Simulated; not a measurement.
# AlFe2Mn, PBE: a self-consistent calculation at fixed positions

Program: an electronic-structure code (development build), plane waves with its own PAW datasets. The cell is a known structure type with other elements put in, then strained and with its atoms displaced. It was generated, and needn't be a real material.

## Input

Lengths are in Å, energies in eV and positions fractional. Keys for the starting density, mixing and convergence are left out.

```yaml
crystal:
  lattice:
    - [0.156838, 2.884929, 2.944249]
    - [3.011857, 0.139571, 2.961515]
    - [2.980114, 2.870453, 0.171314]
  atoms:
    - { symbol: Al, position: [0.959047, 0.949385, 0.057796] }
    - { symbol: Fe, position: [0.278114, 0.255597, 0.201091] }
    - { symbol: Fe, position: [0.829726, 0.749728, 0.701878] }
    - { symbol: Mn, position: [0.496523, 0.408559, 0.556142] }
kpoints:
  mp_grid: { grid: [6, 6, 6], shift: [0.5, 0.5, 0.5] }
magnetization:
  spin_polarized: false
scf:
  occupations: { method: gaussian, width: 0.2268 }
  lower_state_search: "off"
hamiltonian:
  pseudopotentials: { kind: paw }
  xc: pbe
basis:
  ecutwfc: 420
```

## Result

- Free energy: -13396.1458 eV per cell, -3349.0364 eV per atom (its zero depends on the PAW datasets)
- Energy extrapolated to zero smearing: -13396.0592 eV per cell
- Valence electrons: 50
- k-points at the start of the run: 108
- Spin: not polarised

Electrons near each atom are the smooth valence density's integral over a sphere (radii in Å: Al 1.40, Fe 1.40, Mn 1.40). The spheres may overlap, only waves up to 11 Å⁻¹ are summed, and the values aren't ionic charges.

| Atom | Electrons |
|---|---|
| Al 1 | 2.94 |
| Fe 2 | 16.28 |
| Fe 3 | 16.33 |
| Mn 4 | 15.24 |

Long-wave Fourier components of the smooth valence density, as the integral over the cell of the density times exp(-iG·r), in electrons:

| h k l | d, Å | Re | Im |
|---|---|---|---|
| 1 1 1 | 3.486 | -13.7 | -2.35 |
| 0 1 0 | 3.264 | -8.90 | -5.70 |
| 1 0 0 | 3.245 | -6.52 | -1.32 |
| 0 0 1 | 3.220 | -9.47 | 3.49 |
| 0 1 1 | 2.911 | -11.2 | -4.24 |
| 1 1 0 | 2.860 | -12.0 | 13.8 |
| 1 0 1 | 2.803 | -11.9 | -2.59 |
| 1 2 1 | 2.108 | 22.7 | 4.49 |
| 1 1 2 | 2.062 | 24.0 | 3.47 |
| 2 1 1 | 2.056 | 22.4 | -4.26 |
| 1 -1 0 | 1.979 | 21.5 | -8.99 |
| 1 0 -1 | 1.978 | 19.7 | -7.17 |
| 0 1 -1 | 1.952 | 19.6 | 0.51 |
| 1 2 2 | 1.809 | -4.20 | -2.57 |

This state isn't known to be the ground state. Spin polarisation was switched off, and a magnetic state may lie much lower.
